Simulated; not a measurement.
# GaCd3N, r2SCAN: a self-consistent calculation at fixed positions

Program: an electronic-structure code (development build), plane waves with its own PAW datasets. The cell is a known structure type with other elements put in, then strained and with its atoms displaced. It was generated, and needn't be a real material.

## Input

Lengths are in Å, energies in eV and positions fractional. Keys for the starting density, mixing and convergence are left out.

```yaml
crystal:
  lattice:
    - [4.364974, -0.035677, 0.045608]
    - [-0.035677, 4.423307, 0.011918]
    - [0.045608, 0.011918, 4.421271]
  atoms:
    - { symbol: Ga, position: [0.99402, 0.012543, 0.004062] }
    - { symbol: Cd, position: [0.0106, 0.499864, 0.517874] }
    - { symbol: Cd, position: [0.501823, 0.008983, 0.488833] }
    - { symbol: Cd, position: [0.506179, 0.506742, 0.00542] }
    - { symbol: "N", position: [0.49995, 0.484759, 0.50877] }
kpoints:
  mp_grid: { grid: [4, 4, 4], shift: [0.5, 0.5, 0.0] }
magnetization:
  spin_polarized: false
scf:
  occupations: { method: gaussian, width: 0.0768 }
  lower_state_search: "off"
hamiltonian:
  pseudopotentials: { kind: paw }
  xc: r2scan
basis:
  ecutwfc: 500
```

## Result

- Free energy: -28976.7814 eV per cell, -5795.3563 eV per atom (its zero depends on the PAW datasets)
- Energy extrapolated to zero smearing: -28976.7779 eV per cell
- Valence electrons: 78
- k-points at the start of the run: 32
- Spin: not polarised

Electrons near each atom are the smooth valence density's integral over a sphere (radii in Å: Ga 1.40, Cd 1.40, N 1.02). The spheres may overlap, only waves up to 11 Å⁻¹ are summed, and the values aren't ionic charges.

| Atom | Electrons |
|---|---|
| Ga 1 | 11.89 |
| Cd 2 | 18.91 |
| Cd 3 | 18.91 |
| Cd 4 | 18.88 |
| N 5 | 4.91 |

Long-wave Fourier components of the smooth valence density, as its integral over the cell times exp(-iG·r), in electrons:

| h k l | d, Å | Re | Im |
|---|---|---|---|
| 0 1 0 | 4.423 | -9.82 | -1.49 |
| 0 0 1 | 4.420 | -9.63 | 0.08 |
| 1 0 0 | 4.364 | -9.77 | 0.14 |
| 1 0 1 | 3.138 | -0.74 | 4.21 |
| 0 1 1 | 3.135 | -1.08 | -1.51 |
| 1 -1 0 | 3.132 | -1.02 | 1.11 |
| 0 1 -1 | 3.118 | -1.00 | 3.46 |
| 1 1 0 | 3.081 | -0.98 | 0.66 |
| 1 0 -1 | 3.074 | -1.00 | -0.91 |
| 1 -1 1 | 2.569 | 40.9 | 0.08 |
| 1 1 1 | 2.550 | 40.6 | -4.12 |
| 1 -1 -1 | 2.542 | 40.7 | 1.96 |
| 1 1 -1 | 2.506 | 40.2 | -2.20 |
| 0 2 0 | 2.211 | 40.9 | -2.74 |

This state isn't known to be the ground state.
